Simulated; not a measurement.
# Mo2Co6, PBEsol: a self-consistent calculation at fixed positions

Program: an electronic-structure code (development build), plane waves with its own PAW datasets. The cell matches entry 2310283 of the Crystallography Open Database, at 0.997 times its volume per atom.

## Input

Lengths are in Å, energies in eV and positions fractional. Keys for the starting density, mixing and convergence are left out.

```yaml
crystal:
  lattice:
    - [5.1193, 0.0, 0.0]
    - [-2.55965, 4.433446, 0.0]
    - [0.0, 0.0, 4.108327]
  atoms:
    - { symbol: Mo, position: [0.3333, 0.6667, 0.25] }
    - { symbol: Mo, position: [0.6666, 0.3333, 0.75] }
    - { symbol: Co, position: [0.8373, 0.6746, 0.25] }
    - { symbol: Co, position: [0.1627, 0.8373, 0.75] }
    - { symbol: Co, position: [0.3254, 0.1627, 0.25] }
    - { symbol: Co, position: [0.1627, 0.3254, 0.75] }
    - { symbol: Co, position: [0.8373, 0.1627, 0.25] }
    - { symbol: Co, position: [0.6746, 0.8373, 0.75] }
kpoints:
  mp_grid: { grid: [4, 4, 5], shift: [0.0, 0.0, 0.0] }
magnetization:
  spin_polarized: false
scf:
  occupations: { method: fermi_dirac }
  lower_state_search: "off"
hamiltonian:
  pseudopotentials: { kind: paw }
  xc: pbesol
basis:
  ecutwfc: 420
```

## Result

- Free energy: -40353.6506 eV per cell, -5044.2063 eV per atom (its zero depends on the PAW datasets)
- Energy extrapolated to zero smearing: -40353.5165 eV per cell
- Valence electrons: 130
- k-points at the start of the run: 21
- Spin: not polarised

Electrons near each atom are the smooth valence density's integral over a sphere (radii in Å: Mo 1.40, Co 1.39). The spheres may overlap, only waves up to 11 Å⁻¹ are summed, and the values aren't ionic charges.

| Atom | Electrons |
|---|---|
| Mo 1 | 12.96 |
| Mo 2 | 12.96 |
| Co 3 | 17.17 |
| Co 4 | 17.17 |
| Co 5 | 17.17 |
| Co 6 | 17.17 |
| Co 7 | 17.17 |
| Co 8 | 17.17 |

Long-wave Fourier components of the smooth valence density, as its integral over the cell times exp(-iG·r), in electrons:

| h k l | d, Å | Re | Im |
|---|---|---|---|
| 0 1 0 | 4.433 | 6.77 | 0.00 |
| 1 0 0 | 4.433 | 6.77 | 0.00 |
| 1 -1 0 | 4.433 | 6.77 | 0.00 |
| 0 1 1 | 3.013 | -7.30 | 0.00 |
| 0 1 -1 | 3.013 | 7.30 | 0.00 |
| 1 0 1 | 3.013 | 7.30 | 0.00 |
| 1 0 -1 | 3.013 | -7.30 | 0.00 |
| 1 -1 1 | 3.013 | -7.30 | 0.00 |
| 1 -1 -1 | 3.013 | 7.30 | 0.00 |
| 1 1 0 | 2.560 | -10.1 | 0.00 |
| 1 -2 0 | 2.560 | -10.1 | 0.00 |
| 2 -1 0 | 2.560 | -10.1 | 0.01 |
| 0 2 0 | 2.217 | -36.1 | 0.00 |
| 2 0 0 | 2.217 | -36.1 | 0.00 |

This state isn't known to be the ground state.
